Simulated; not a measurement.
# F3KMn, r2SCAN0: a self-consistent calculation at fixed positions

Program: an electronic-structure code (development build), plane waves with its own PAW datasets. The cell is strained, with displaced atoms. It was generated, and needn't be a real material.

## Input

Lengths are in Å, energies in eV and positions fractional. Keys for the starting density, mixing and convergence are left out.

```yaml
crystal:
  lattice:
    - [4.158399, 0.000432, -0.001023]
    - [0.000432, 4.121432, 0.003615]
    - [-0.001023, 0.003615, 4.154197]
  atoms:
    - { symbol: F, position: [0.503418, 0.998563, 0.999358] }
    - { symbol: F, position: [0.012196, 0.509665, 0.009765] }
    - { symbol: F, position: [0.99458, 0.001019, 0.515919] }
    - { symbol: K, position: [0.487281, 0.502446, 0.511122] }
    - { symbol: Mn, position: [0.996445, 0.97987, 0.996234], spin: 4.5 }
kpoints:
  mp_grid: { grid: [3, 3, 3], shift: [0, 0, 0] }
magnetization:
  spin_polarized: true
scf:
  occupations: { method: fermi_dirac, width: 0.0482 }
hamiltonian:
  pseudopotentials: { kind: paw }
  xc: r2scan0
basis:
  ecutwfc: 500
```

## Result

The hybrid ran on the mesh above. Its free energy and density were then corrected to a 4×5×4 mesh, by adding the change that an r2SCAN run showed between the two meshes.

- Free energy: -7879.9016 eV per cell, -1575.9803 eV per atom (its zero depends on the PAW datasets)
- Valence electrons: 45
- k-points at the start of the run: 14
- Spin: collinear
- Total spin moment of the cell: about 5.0 μB

Electrons near each atom are the smooth valence density's integral over a sphere (radii in Å: F 0.96, K 1.40, Mn 1.40). The spheres may overlap, only waves up to 11 Å⁻¹ are summed, and the values aren't ionic charges. The spin moments are the program's own, from other spheres that don't overlap.

| Atom | Electrons | Spin moment, μB |
|---|---|---|
| F 1 | 6.79 | 0.06 |
| F 2 | 6.80 | 0.07 |
| F 3 | 6.79 | 0.07 |
| K 4 | 7.82 | 0.00 |
| Mn 5 | 14.37 | 4.11 |

Long-wave Fourier components of the smooth valence density, as its integral over the cell times exp(-iG·r), in electrons:

| h k l | d, Å | Re | Im |
|---|---|---|---|
| 1 0 0 | 4.158 | 11.9 | -0.38 |
| 0 0 1 | 4.154 | 11.9 | 1.00 |
| 0 1 0 | 4.121 | 11.8 | 2.00 |
| 1 0 -1 | 2.940 | 9.66 | 0.04 |
| 1 0 1 | 2.938 | 9.61 | 0.22 |
| 0 1 1 | 2.928 | 9.58 | 2.44 |
| 1 1 0 | 2.928 | 9.56 | 2.81 |
| 1 -1 0 | 2.927 | 9.55 | -0.11 |
| 0 1 -1 | 2.923 | 9.59 | 0.83 |
| 1 -1 -1 | 2.394 | -9.30 | -2.52 |
| 1 1 1 | 2.394 | -9.36 | 2.90 |
| 1 1 -1 | 2.392 | -9.31 | 0.43 |
| 1 -1 1 | 2.391 | -9.33 | -0.04 |
| 2 0 0 | 2.079 | 23.6 | 0.32 |

This state isn't known to be the ground state.
